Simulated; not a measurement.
# Ge4Cu2Pd4, PBE: a self-consistent calculation at fixed positions

Program: an electronic-structure code (development build), plane waves with its own PAW datasets. The cell is a known structure type with other elements put in, then strained and with its atoms displaced. It was generated, and needn't be a real material.

## Input

Lengths are in Å, energies in eV and positions fractional. Keys for the starting density, mixing and convergence are left out.

```yaml
crystal:
  lattice:
    - [5.030171, -0.085762, -0.091305]
    - [-0.068396, 3.863099, -0.038958]
    - [-0.124302, -0.066504, 7.410939]
  atoms:
    - { symbol: Ge, position: [0.204316, 0.519285, 0.810664] }
    - { symbol: Ge, position: [0.760044, 0.502239, 0.200725] }
    - { symbol: Cu, position: [0.029133, 0.04826, 0.991235] }
    - { symbol: Cu, position: [0.473408, 0.937362, 0.970764] }
    - { symbol: Pd, position: [0.260048, 0.470607, 0.1617] }
    - { symbol: Pd, position: [0.775247, 0.570248, 0.82443] }
    - { symbol: Pd, position: [0.037426, 0.490604, 0.48552] }
    - { symbol: Pd, position: [0.548976, 0.546227, 0.485117] }
    - { symbol: Ge, position: [0.223618, 0.005711, 0.370155] }
    - { symbol: Ge, position: [0.734661, 0.025415, 0.624226] }
kpoints:
  mp_grid: { grid: [4, 5, 3], shift: [0.0, 0.0, 0.0] }
magnetization:
  spin_polarized: false
scf:
  occupations: { method: fermi_dirac }
  lower_state_search: "off"
hamiltonian:
  pseudopotentials: { kind: paw }
  xc: pbe
basis:
  ecutwfc: 420
```

## Result

- Free energy: -58320.3568 eV per cell, -5832.0357 eV per atom (its zero depends on the PAW datasets)
- Energy extrapolated to zero smearing: -58320.2912 eV per cell
- Valence electrons: 166
- k-points at the start of the run: 31
- Spin: not polarised

Electrons near each atom are the smooth valence density's integral over a sphere (radii in Å: Ge 1.40, Cu 1.40, Pd 1.40). The spheres may overlap, only waves up to 11 Å⁻¹ are summed, and the values aren't ionic charges.

| Atom | Electrons |
|---|---|
| Ge 1 | 13.42 |
| Ge 2 | 13.10 |
| Cu 3 | 18.97 |
| Cu 4 | 18.79 |
| Pd 5 | 17.81 |
| Pd 6 | 17.85 |
| Pd 7 | 17.95 |
| Pd 8 | 17.91 |
| Ge 9 | 13.42 |
| Ge 10 | 13.43 |

Long-wave Fourier components of the smooth valence density, as its integral over the cell times exp(-iG·r), in electrons:

| h k l | d, Å | Re | Im |
|---|---|---|---|
| 0 0 1 | 7.406 | 9.62 | 1.31 |
| 1 0 0 | 5.026 | 6.65 | -4.51 |
| 1 0 -1 | 4.229 | 20.5 | -9.71 |
| 1 0 1 | 4.092 | -17.5 | -7.83 |
| 0 1 0 | 3.861 | -22.6 | 7.17 |
| 0 0 2 | 3.703 | 25.9 | 12.3 |
| 0 1 -1 | 3.452 | 28.1 | -4.60 |
| 0 1 1 | 3.396 | 12.8 | 7.50 |
| 1 -1 0 | 3.115 | 2.18 | 7.59 |
| 1 0 -2 | 3.033 | -14.7 | -8.94 |
| 1 1 0 | 3.011 | -9.88 | -17.3 |
| 1 0 2 | 2.932 | 10.0 | -3.56 |
| 1 -1 -1 | 2.877 | 13.3 | 10.3 |
| 1 -1 1 | 2.865 | -9.79 | -4.59 |

This state isn't known to be the ground state.
